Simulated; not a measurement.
# Mo10Ga4Si2, PBE: a self-consistent calculation at fixed positions

Program: an electronic-structure code (development build), plane waves with its own PAW datasets. The cell is a slab in vacuum. It was generated, and needn't be a real material.

## Input

Lengths are in Å, energies in eV and positions fractional. Keys for the starting density, mixing and convergence are left out.

```yaml
crystal:
  lattice:
    - [7.272982, 0.0, 0.0]
    - [-1.756094, 7.165569, 0.0]
    - [0.0, 0.0, 20.72809024]
  atoms:
    - { symbol: Mo, position: [0.599678, 0.846733, 0.58140944] }
    - { symbol: Mo, position: [0.877538, 0.144436, 0.50914089] }
    - { symbol: Mo, position: [0.237721, 0.48864, 0.58082313] }
    - { symbol: Mo, position: [0.392208, 0.721507, 0.44431361] }
    - { symbol: Mo, position: [0.704724, 0.420398, 0.4554338] }
    - { symbol: Mo, position: [0.508201, 0.27219, 0.57490365] }
    - { symbol: Mo, position: [0.178071, 0.922945, 0.52756905] }
    - { symbol: Mo, position: [0.837781, 0.542442, 0.58992846] }
    - { symbol: Mo, position: [0.794609, 0.796044, 0.48213811] }
    - { symbol: Mo, position: [0.296236, 0.296982, 0.47344492] }
    - { symbol: Ga, position: [0.914233, 0.906363, 0.58863973] }
    - { symbol: Ga, position: [0.068534, 0.057599, 0.41007155] }
    - { symbol: Ga, position: [0.15864, 0.185448, 0.58744095] }
    - { symbol: Ga, position: [0.589227, 0.56683, 0.54423257] }
    - { symbol: Si, position: [0.56725, 0.074399, 0.48685636] }
    - { symbol: Si, position: [0.03781, 0.546768, 0.47950015] }
kpoints:
  mp_grid: { grid: [3, 3, 1], shift: [0.5, 0.0, 0.0] }
magnetization:
  spin_polarized: false
scf:
  occupations: { method: gaussian, width: 0.2481 }
  lower_state_search: "off"
hamiltonian:
  pseudopotentials: { kind: paw }
  xc: pbe
efield:
  axis: 3
  dipole_correction: true
basis:
  ecutwfc: 420
```

## Result

- Free energy: -65939.8423 eV per cell, -4121.2401 eV per atom (its zero depends on the PAW datasets)
- Energy extrapolated to zero smearing: -65939.5203 eV per cell
- Valence electrons: 200
- k-points at the start of the run: 5
- Spin: not polarised

Electrons near each atom are the smooth valence density's integral over a sphere (radii in Å: Mo 1.40, Ga 1.40, Si 1.40). The spheres may overlap, only waves up to 11 Å⁻¹ are summed, and the values aren't ionic charges.

| Atom | Electrons |
|---|---|
| Mo 1 | 12.93 |
| Mo 2 | 12.95 |
| Mo 3 | 12.75 |
| Mo 4 | 12.31 |
| Mo 5 | 12.72 |
| Mo 6 | 12.95 |
| Mo 7 | 12.73 |
| Mo 8 | 12.82 |
| Mo 9 | 12.93 |
| Mo 10 | 12.66 |
| Ga 11 | 13.15 |
| Ga 12 | 12.01 |
| Ga 13 | 13.08 |
| Ga 14 | 14.05 |
| Si 15 | 3.88 |
| Si 16 | 3.47 |

Long-wave Fourier components of the smooth valence density, as its integral over the cell times exp(-iG·r), in electrons:

| h k l | d, Å | Re | Im |
|---|---|---|---|
| 0 0 1 | 20.728 | -182 | 27.3 |
| 0 0 2 | 10.364 | 134 | -44.6 |
| 0 1 0 | 7.166 | 1.31 | -1.80 |
| 1 0 0 | 7.064 | 3.91 | 5.79 |
| 0 0 3 | 6.909 | -72.0 | 46.5 |
| 0 1 1 | 6.772 | -1.60 | -2.99 |
| 0 1 -1 | 6.772 | -0.26 | 6.02 |
| 1 0 1 | 6.686 | -6.65 | -6.59 |
| 1 0 -1 | 6.686 | 2.18 | -5.37 |
| 0 1 2 | 5.894 | 0.98 | 5.87 |
| 0 1 -2 | 5.894 | -0.96 | -7.46 |
| 1 0 2 | 5.837 | 5.13 | 7.53 |
| 1 0 -2 | 5.837 | -8.88 | 5.49 |
| 1 -1 0 | 5.763 | 52.2 | -1.92 |

This state isn't known to be the ground state.
